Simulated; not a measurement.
# KTe2Y, r2SCAN: a self-consistent calculation at fixed positions

Program: an electronic-structure code (development build), plane waves with its own PAW datasets. The cell is a known structure type with other elements put in, then strained and with its atoms displaced. It was generated, and needn't be a real material.

## Input

Lengths are in Å, energies in eV and positions fractional. Keys for the starting density, mixing and convergence are left out.

```yaml
crystal:
  lattice:
    - [2.549546, 4.154905, -0.044328]
    - [-2.24762, 3.980588, -0.05869]
    - [-2.323218, 1.165038, 8.28229]
  atoms:
    - { symbol: K, position: [0.456265, 0.0051, 0.494792] }
    - { symbol: Te, position: [0.203716, 0.519639, 0.786738] }
    - { symbol: Te, position: [0.786352, 0.382936, 0.185821] }
    - { symbol: "Y", position: [0.053239, 0.044547, 0.976277] }
kpoints:
  mp_grid: { grid: [4, 5, 2], shift: [0.5, 0.5, 0.5] }
magnetization:
  spin_polarized: false
scf:
  occupations: { method: methfessel_paxton, width: 0.0783 }
  lower_state_search: "off"
hamiltonian:
  pseudopotentials: { kind: paw }
  xc: r2scan
basis:
  ecutwfc: 500
```

## Result

- Free energy: -19397.2060 eV per cell, -4849.3015 eV per atom (its zero depends on the PAW datasets)
- Energy extrapolated to zero smearing: -19397.2060 eV per cell
- Valence electrons: 52
- k-points at the start of the run: 20
- Spin: not polarised

Electrons near each atom are the smooth valence density's integral over a sphere (radii in Å: K 1.40, Te 1.40, Y 1.40). The spheres may overlap, only waves up to 11 Å⁻¹ are summed, and the values aren't ionic charges.

| Atom | Electrons |
|---|---|
| K 1 | 7.80 |
| Te 2 | 14.26 |
| Te 3 | 14.27 |
| Y 4 | 8.85 |

Long-wave Fourier components of the smooth valence density, as its integral over the cell times exp(-iG·r), in electrons:

| h k l | d, Å | Re | Im |
|---|---|---|---|
| 0 0 1 | 8.305 | 10.7 | 1.93 |
| 1 0 0 | 4.197 | 6.75 | -3.84 |
| 0 0 2 | 4.152 | -6.05 | -0.86 |
| 1 0 -1 | 4.042 | -7.62 | -0.58 |
| 1 1 0 | 4.022 | 3.21 | -4.13 |
| 0 1 1 | 3.935 | -14.1 | -6.95 |
| 1 1 1 | 3.830 | -6.66 | -9.63 |
| 0 1 0 | 3.827 | -7.40 | -8.30 |
| 1 0 1 | 3.507 | 32.7 | 3.10 |
| 1 1 -1 | 3.441 | 30.0 | 2.24 |
| 0 1 2 | 3.336 | 20.0 | 4.84 |
| 1 0 -2 | 3.250 | -16.3 | -2.22 |
| 0 1 -1 | 3.147 | 1.90 | -1.53 |
| 1 1 2 | 3.108 | -12.0 | -10.2 |

This state isn't known to be the ground state.
